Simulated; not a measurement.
# Cs2InBiBr6, PBE: a self-consistent calculation at fixed positions

Program: an electronic-structure code (development build), plane waves with its own PAW datasets. The cell is a known structure type with other elements put in, at an estimated volume. It was generated, and needn't be a real material.

## Input

Lengths are in Å, energies in eV and positions fractional. Keys for the starting density, mixing and convergence are left out.

```yaml
crystal:
  lattice:
    - [0.0, 5.479117, 5.479117]
    - [5.479117, 0.0, 5.479117]
    - [5.479117, 5.479117, 0.0]
  atoms:
    - { symbol: Cs, position: [0.25, 0.25, 0.25] }
    - { symbol: Cs, position: [0.75, 0.75, 0.75] }
    - { symbol: In, position: [0.0, 0.0, 0.0] }
    - { symbol: Bi, position: [0.5, 0.5, 0.5] }
    - { symbol: Br, position: [0.76021, 0.23979, 0.23979] }
    - { symbol: Br, position: [0.23979, 0.76021, 0.23979] }
    - { symbol: Br, position: [0.23979, 0.76021, 0.76021] }
    - { symbol: Br, position: [0.76021, 0.23979, 0.76021] }
    - { symbol: Br, position: [0.23979, 0.23979, 0.76021] }
    - { symbol: Br, position: [0.76021, 0.76021, 0.23979] }
kpoints:
  mp_grid: { grid: [3, 3, 3], shift: [0.0, 0.0, 0.0] }
magnetization:
  spin_polarized: false
scf:
  occupations: { method: fermi_dirac }
  lower_state_search: "off"
hamiltonian:
  pseudopotentials: { kind: paw }
  xc: pbe
basis:
  ecutwfc: 420
```

## Result

- Free energy: -46045.1147 eV per cell, -4604.5115 eV per atom (its zero depends on the PAW datasets)
- Energy extrapolated to zero smearing: -46045.0836 eV per cell
- Valence electrons: 88
- k-points at the start of the run: 4
- Spin: not polarised

Electrons near each atom are the smooth valence density's integral over a sphere (radii in Å: Cs 1.40, In 1.40, Bi 1.40, Br 1.40). The spheres may overlap, only waves up to 11 Å⁻¹ are summed, and the values aren't ionic charges.

| Atom | Electrons |
|---|---|
| Cs 1 | 6.68 |
| Cs 2 | 6.68 |
| In 3 | 11.64 |
| Bi 4 | 12.75 |
| Br 5 | 6.15 |
| Br 6 | 6.15 |
| Br 7 | 6.15 |
| Br 8 | 6.15 |
| Br 9 | 6.15 |
| Br 10 | 6.15 |

Long-wave Fourier components of the smooth valence density, as its integral over the cell times exp(-iG·r), in electrons:

| h k l | d, Å | Re | Im |
|---|---|---|---|
| 0 0 1 | 6.327 | 0.82 | 0.00 |
| 0 1 0 | 6.327 | 0.82 | 0.00 |
| 1 0 0 | 6.327 | 0.82 | 0.00 |
| 1 1 1 | 6.327 | 0.82 | 0.00 |
| 0 1 1 | 5.479 | 21.2 | 0.00 |
| 1 0 1 | 5.479 | 21.2 | 0.00 |
| 1 1 0 | 5.479 | 21.2 | 0.00 |
| 0 1 -1 | 3.874 | 19.6 | 0.00 |
| 1 0 -1 | 3.874 | 19.6 | 0.00 |
| 1 1 2 | 3.874 | 19.6 | 0.00 |
| 1 2 1 | 3.874 | 19.6 | 0.00 |
| 1 -1 0 | 3.874 | 19.6 | 0.00 |
| 2 1 1 | 3.874 | 19.6 | 0.00 |
| 0 1 2 | 3.304 | -0.93 | 0.00 |

This state isn't known to be the ground state.
